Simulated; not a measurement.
# Ga2Mn6C2, PBE: a self-consistent calculation at fixed positions

Program: an electronic-structure code (development build), plane waves with its own PAW datasets. The cell is strained, with displaced atoms. It was generated, and needn't be a real material.

## Input

Lengths are in Å, energies in eV and positions fractional. Keys for the starting density, mixing and convergence are left out.

```yaml
crystal:
  lattice:
    - [3.827034, -0.105695, -3.77361]
    - [-0.095722, 3.862514, 0.009973]
    - [3.914803, -0.085749, 3.861379]
  atoms:
    - { symbol: Ga, position: [0.020641, 0.932426, 0.001182] }
    - { symbol: Ga, position: [0.506513, 0.024539, 0.509895] }
    - { symbol: Mn, position: [0.266041, 0.488559, 0.754794] }
    - { symbol: Mn, position: [0.748718, 0.505706, 0.242929] }
    - { symbol: Mn, position: [0.972899, 0.019069, 0.504393] }
    - { symbol: Mn, position: [0.473848, 0.006813, 0.989264] }
    - { symbol: Mn, position: [0.232895, 0.487701, 0.245716] }
    - { symbol: Mn, position: [0.737889, 0.490973, 0.739251] }
    - { symbol: C, position: [0.006204, 0.502386, 0.463623] }
    - { symbol: C, position: [0.504153, 0.5058, 0.995622] }
kpoints:
  mp_grid: { grid: [4, 5, 4], shift: [0.0, 0.5, 0.5] }
magnetization:
  spin_polarized: false
scf:
  occupations: { method: fermi_dirac }
  lower_state_search: "off"
hamiltonian:
  pseudopotentials: { kind: paw }
  xc: pbe
basis:
  ecutwfc: 420
```

## Result

- Free energy: -31460.0365 eV per cell, -3146.0037 eV per atom (its zero depends on the PAW datasets)
- Energy extrapolated to zero smearing: -31459.7540 eV per cell
- Valence electrons: 124
- k-points at the start of the run: 40
- Spin: not polarised

Electrons near each atom are the smooth valence density's integral over a sphere (radii in Å: Ga 1.40, Mn 1.40, C 1.06). The spheres may overlap, only waves up to 11 Å⁻¹ are summed, and the values aren't ionic charges.

| Atom | Electrons |
|---|---|
| Ga 1 | 12.26 |
| Ga 2 | 12.24 |
| Mn 3 | 15.16 |
| Mn 4 | 15.27 |
| Mn 5 | 15.10 |
| Mn 6 | 15.19 |
| Mn 7 | 15.46 |
| Mn 8 | 15.15 |
| C 9 | 4.43 |
| C 10 | 4.38 |

Long-wave Fourier components of the smooth valence density, as its integral over the cell times exp(-iG·r), in electrons:

| h k l | d, Å | Re | Im |
|---|---|---|---|
| 0 0 1 | 5.496 | 0.55 | 1.20 |
| 1 0 0 | 5.371 | -1.13 | -0.87 |
| 1 0 1 | 3.867 | -8.61 | -11.7 |
| 0 1 0 | 3.859 | -10.1 | -1.18 |
| 1 0 -1 | 3.817 | -8.68 | -1.26 |
| 0 1 -1 | 3.205 | -2.25 | 4.16 |
| 1 -1 0 | 3.193 | 0.65 | -5.21 |
| 0 1 1 | 3.113 | 0.05 | 8.21 |
| 1 1 0 | 3.078 | -0.69 | 3.61 |
| 1 -1 1 | 2.802 | 1.42 | -6.44 |
| 0 0 2 | 2.748 | 1.62 | -1.43 |
| 1 -1 -1 | 2.722 | 0.89 | -9.01 |
| 1 1 -1 | 2.705 | 1.43 | -3.58 |
| 2 0 0 | 2.686 | 0.94 | 1.46 |

This state isn't known to be the ground state.
